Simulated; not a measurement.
# Mg4Ir4, a composed functional: a self-consistent calculation at fixed positions

Program: an electronic-structure code (development build), plane waves with its own PAW datasets. The cell is a known structure type with other elements put in, then strained and with its atoms displaced. It was generated, and needn't be a real material.

## Input

Lengths are in Å, energies in eV and positions fractional. Keys for the starting density, mixing and convergence are left out.

```yaml
crystal:
  lattice:
    - [2.163162, 3.706214, 0.029959]
    - [-2.070502, 3.652717, 0.001478]
    - [0.057191, 0.036446, 8.453419]
  atoms:
    - { symbol: Mg, position: [0.345947, 0.346537, 0.571904] }
    - { symbol: Mg, position: [0.652402, 0.661909, 0.091532] }
    - { symbol: Mg, position: [0.363783, 0.257072, 0.925327] }
    - { symbol: Mg, position: [0.688567, 0.631107, 0.418279] }
    - { symbol: Ir, position: [0.275002, 0.331079, 0.234419] }
    - { symbol: Ir, position: [0.681956, 0.667313, 0.757209] }
    - { symbol: Ir, position: [0.989529, 0.004675, 0.240442] }
    - { symbol: Ir, position: [0.966628, 0.026104, 0.750201] }
kpoints:
  mp_grid: { grid: [3, 3, 1], shift: [0, 0, 0] }
magnetization:
  spin_polarized: false
scf:
  occupations: { method: fermi_dirac }
hamiltonian:
  pseudopotentials: { kind: paw }
  xc:
    exchange: pbe
    correlation: pbe
    exx: { coeff: 0.214, omega: 0.111 }
basis:
  ecutwfc: 420
```

## Result

The hybrid ran on the mesh above. Its free energy and density were then corrected to a 5×5×2 mesh, by adding the change that a PBE run showed between the two meshes.

- Free energy: -55443.1219 eV per cell, -6930.3902 eV per atom (its zero depends on the PAW datasets)
- Valence electrons: 108
- k-points at the start of the run: 5
- Spin: not polarised

Electrons near each atom are the smooth valence density's integral over a sphere (radii in Å: Mg 1.40, Ir 1.40). The spheres may overlap, only waves up to 11 Å⁻¹ are summed, and the values aren't ionic charges.

| Atom | Electrons |
|---|---|
| Mg 1 | 9.12 |
| Mg 2 | 9.37 |
| Mg 3 | 9.31 |
| Mg 4 | 9.19 |
| Ir 5 | 16.53 |
| Ir 6 | 16.40 |
| Ir 7 | 16.38 |
| Ir 8 | 16.31 |

Long-wave Fourier components of the smooth valence density, as its integral over the cell times exp(-iG·r), in electrons:

| h k l | d, Å | Re | Im |
|---|---|---|---|
| 0 0 1 | 8.453 | 2.89 | -1.29 |
| 0 0 2 | 4.226 | -33.7 | -3.16 |
| 1 0 0 | 3.709 | -0.11 | 3.65 |
| 1 1 0 | 3.679 | -7.19 | -2.87 |
| 0 1 0 | 3.629 | -2.15 | -4.17 |
| 1 0 1 | 3.417 | -12.2 | -4.46 |
| 1 1 1 | 3.383 | 0.53 | 0.49 |
| 1 0 -1 | 3.377 | 9.08 | 2.48 |
| 1 1 -1 | 3.363 | -5.85 | -3.03 |
| 0 1 -1 | 3.344 | 9.96 | -3.52 |
| 0 1 1 | 3.326 | -0.83 | 1.32 |
| 0 0 3 | 2.817 | -7.23 | -0.62 |
| 1 0 2 | 2.810 | -23.9 | -3.28 |
| 1 1 2 | 2.786 | -10.2 | -0.18 |

This state isn't known to be the ground state.
